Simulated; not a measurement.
# F6FeSn, r2SCAN with spin-orbit coupling: a self-consistent calculation at fixed positions

Program: an electronic-structure code (development build), plane waves with its own PAW datasets. The cell is strained, with displaced atoms. It was generated, and needn't be a real material.

## Input

Lengths are in Å, energies in eV and positions fractional. Keys for the starting density, mixing and convergence are left out.

```yaml
crystal:
  lattice:
    - [5.275888, -0.055984, 0.16227]
    - [-2.686427, 4.631271, -0.12458]
    - [-2.509766, 1.517796, 4.766015]
  atoms:
    - { symbol: F, position: [0.448917, 0.995908, 0.284601] }
    - { symbol: F, position: [0.024446, 0.188301, 0.282747] }
    - { symbol: F, position: [0.858019, 0.606031, 0.25075] }
    - { symbol: F, position: [0.574321, 0.038607, 0.749084] }
    - { symbol: F, position: [0.911001, 0.854218, 0.749197] }
    - { symbol: F, position: [0.209735, 0.398575, 0.787624] }
    - { symbol: Fe, position: [0.51955, 0.458709, 0.515625], spin: 4, spin_axis: [-0.71748, 0.05039, 0.69476] }
    - { symbol: Sn, position: [0.9755, 0.034186, 0.968946] }
kpoints:
  mp_grid: { grid: [4, 4, 4], shift: [0.5, 0.0, 0.5] }
magnetization:
  noncollinear: true
  spin_orbit: true
scf:
  occupations: { method: gaussian, width: 0.0793 }
hamiltonian:
  pseudopotentials: { kind: paw_fr }
  xc: r2scan
basis:
  ecutwfc: 500
```

## Result

- Free energy: -15369.8717 eV per cell, -1921.2340 eV per atom (its zero depends on the PAW datasets)
- Energy extrapolated to zero smearing: -15369.8717 eV per cell
- Valence electrons: 72
- k-points at the start of the run: 64
- Spin: spinor wavefunctions
- Total spin moment of the cell: about (-2.9, 0.2, 2.8) μB

Electrons near each atom are the smooth valence density's integral over a sphere (radii in Å: F 0.96, Fe 1.40, Sn 1.40). The spheres may overlap, only waves up to 11 Å⁻¹ are summed, and the values aren't ionic charges. The spin moments are the program's own, under a smooth weight round each atom that overlaps its neighbours', so an atom can show some of a neighbour's spin and they needn't add up to the total.

| Atom | Electrons | Spin moment (x, y, z), μB |
|---|---|---|
| F 1 | 6.64 | -0.02, 0.00, 0.02 |
| F 2 | 6.68 | -0.04, 0.00, 0.04 |
| F 3 | 6.69 | -0.03, 0.00, 0.03 |
| F 4 | 6.76 | -0.08, 0.01, 0.08 |
| F 5 | 6.91 | -0.02, 0.00, 0.02 |
| F 6 | 6.82 | -0.02, 0.00, 0.02 |
| Fe 7 | 14.42 | -2.57, 0.18, 2.49 |
| Sn 8 | 13.45 | 0.00, 0.00, 0.00 |

Long-wave Fourier components of the smooth valence density, as its integral over the cell times exp(-iG·r), in electrons:

| h k l | d, Å | Re | Im |
|---|---|---|---|
| 0 0 1 | 4.854 | -4.24 | 3.24 |
| 0 1 0 | 4.410 | 6.04 | -7.56 |
| 1 0 0 | 4.381 | 2.57 | 5.13 |
| 1 -1 -1 | 4.322 | 6.43 | 1.13 |
| 1 -1 0 | 4.010 | 19.9 | 0.93 |
| 0 1 1 | 3.860 | 17.2 | 3.45 |
| 1 0 -1 | 3.776 | 20.3 | 1.33 |
| 1 0 1 | 2.900 | 19.8 | -2.94 |
| 0 1 -1 | 2.880 | 16.0 | -0.34 |
| 1 -1 -2 | 2.776 | 21.9 | -3.21 |
| 1 -2 -1 | 2.675 | 2.15 | -7.03 |
| 2 -1 -1 | 2.634 | 9.74 | -6.00 |
| 1 1 0 | 2.628 | 1.70 | 4.83 |
| 1 -1 1 | 2.534 | -8.28 | 12.8 |

This state isn't known to be the ground state.
